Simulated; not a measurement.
# LaSi2Cu2, PBE: a self-consistent calculation at fixed positions

Program: an electronic-structure code (development build), plane waves with its own PAW datasets. The cell is a known structure type with other elements put in, at an estimated volume. It was generated, and needn't be a real material.

## Input

Lengths are in Å, energies in eV and positions fractional. Keys for the starting density, mixing and convergence are left out.

```yaml
crystal:
  lattice:
    - [0.0, 3.984548, 0.0]
    - [3.984548, 0.0, 0.0]
    - [1.992274, 1.992274, -5.31273]
  atoms:
    - { symbol: La, position: [0.0, 0.0, 0.0] }
    - { symbol: Si, position: [0.372, 0.372, 0.256] }
    - { symbol: Si, position: [0.628, 0.628, 0.744] }
    - { symbol: Cu, position: [0.75, 0.25, 0.5] }
    - { symbol: Cu, position: [0.25, 0.75, 0.5] }
kpoints:
  mp_grid: { grid: [5, 5, 4], shift: [0.0, 0.0, 0.5] }
magnetization:
  spin_polarized: false
scf:
  occupations: { method: fermi_dirac }
  lower_state_search: "off"
hamiltonian:
  pseudopotentials: { kind: paw }
  xc: pbe
basis:
  ecutwfc: 420
```

## Result

- Free energy: -20774.7578 eV per cell, -4154.9516 eV per atom (its zero depends on the PAW datasets)
- Energy extrapolated to zero smearing: -20774.7399 eV per cell
- Valence electrons: 57
- k-points at the start of the run: 30
- Spin: not polarised

Electrons near each atom are the smooth valence density's integral over a sphere (radii in Å: La 1.40, Si 1.40, Cu 1.40). The spheres may overlap, only waves up to 11 Å⁻¹ are summed, and the values aren't ionic charges.

| Atom | Electrons |
|---|---|
| La 1 | 8.26 |
| Si 2 | 3.50 |
| Si 3 | 3.50 |
| Cu 4 | 18.84 |
| Cu 5 | 18.84 |

Long-wave Fourier components of the smooth valence density, as its integral over the cell times exp(-iG·r), in electrons:

| h k l | d, Å | Re | Im |
|---|---|---|---|
| 0 0 1 | 5.313 | -27.1 | 0.00 |
| 0 1 0 | 3.731 | 3.06 | 0.00 |
| 0 1 1 | 3.731 | 3.06 | 0.00 |
| 1 0 0 | 3.731 | 3.06 | 0.00 |
| 1 0 1 | 3.731 | 3.06 | 0.00 |
| 1 1 1 | 2.817 | -23.0 | 0.00 |
| 1 -1 0 | 2.817 | -23.0 | 0.00 |
| 0 0 2 | 2.656 | 29.0 | 0.00 |
| 0 1 2 | 2.647 | 4.18 | 0.00 |
| 0 1 -1 | 2.647 | 4.18 | 0.00 |
| 1 0 2 | 2.647 | 4.18 | 0.00 |
| 1 0 -1 | 2.647 | 4.18 | 0.00 |
| 1 1 0 | 2.489 | 29.0 | 0.00 |
| 1 1 2 | 2.489 | 29.0 | 0.00 |

This state isn't known to be the ground state.
